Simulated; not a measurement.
# Pd2LaAl3, a composed functional: a self-consistent calculation at fixed positions

Program: an electronic-structure code (development build), plane waves with its own PAW datasets. The cell matches entry 1522022 of the Crystallography Open Database, at 1.015 times its volume per atom.

## Input

Lengths are in Å, energies in eV and positions fractional. Keys for the starting density, mixing and convergence are left out.

```yaml
crystal:
  lattice:
    - [5.53627071, 0.0, 0.0]
    - [-2.76813536, 4.79455461, 0.0]
    - [0.0, 0.0, 4.24825072]
  atoms:
    - { symbol: Pd, position: [0.3333, 0.6667, 0.0] }
    - { symbol: Pd, position: [0.6666, 0.3333, 0.0] }
    - { symbol: La, position: [0.0, 0.0, 0.0] }
    - { symbol: Al, position: [0.5, 0.0, 0.5] }
    - { symbol: Al, position: [0.5, 0.5, 0.5] }
    - { symbol: Al, position: [0.0, 0.5, 0.5] }
kpoints:
  mp_grid: { grid: [4, 4, 4], shift: [0.0, 0.0, 0.0] }
magnetization:
  spin_polarized: false
scf:
  occupations: { method: fermi_dirac, width: 0.0302 }
  lower_state_search: "off"
hamiltonian:
  pseudopotentials: { kind: paw }
  xc: { exchange: r2scan, correlation: pbesol }
basis:
  ecutwfc: 500
```

## Result

- Free energy: -21894.8054 eV per cell, -3649.1342 eV per atom (its zero depends on the PAW datasets)
- Energy extrapolated to zero smearing: -21894.7970 eV per cell
- Valence electrons: 56
- k-points at the start of the run: 21
- Spin: not polarised

Electrons near each atom are the smooth valence density's integral over a sphere (radii in Å: Pd 1.40, La 1.40, Al 1.40). The spheres may overlap, only waves up to 11 Å⁻¹ are summed, and the values aren't ionic charges.

| Atom | Electrons |
|---|---|
| Pd 1 | 17.47 |
| Pd 2 | 17.47 |
| La 3 | 8.18 |
| Al 4 | 2.21 |
| Al 5 | 2.21 |
| Al 6 | 2.21 |

Long-wave Fourier components of the smooth valence density, as its integral over the cell times exp(-iG·r), in electrons:

| h k l | d, Å | Re | Im |
|---|---|---|---|
| 0 1 0 | 4.795 | -9.65 | 0.00 |
| 1 0 0 | 4.795 | -9.66 | 0.00 |
| 1 -1 0 | 4.795 | -9.66 | 0.00 |
| 0 0 1 | 4.248 | 31.1 | 0.00 |
| 0 1 1 | 3.180 | -7.22 | 0.00 |
| 0 1 -1 | 3.180 | -7.22 | 0.00 |
| 1 0 1 | 3.180 | -7.22 | 0.00 |
| 1 0 -1 | 3.180 | -7.22 | 0.00 |
| 1 -1 1 | 3.180 | -7.22 | 0.00 |
| 1 -1 -1 | 3.180 | -7.22 | 0.00 |
| 1 1 0 | 2.768 | 24.8 | 0.01 |
| 1 -2 0 | 2.768 | 24.8 | 0.01 |
| 2 -1 0 | 2.768 | 24.8 | 0.01 |
| 0 2 0 | 2.397 | -6.86 | 0.00 |

This state isn't known to be the ground state.
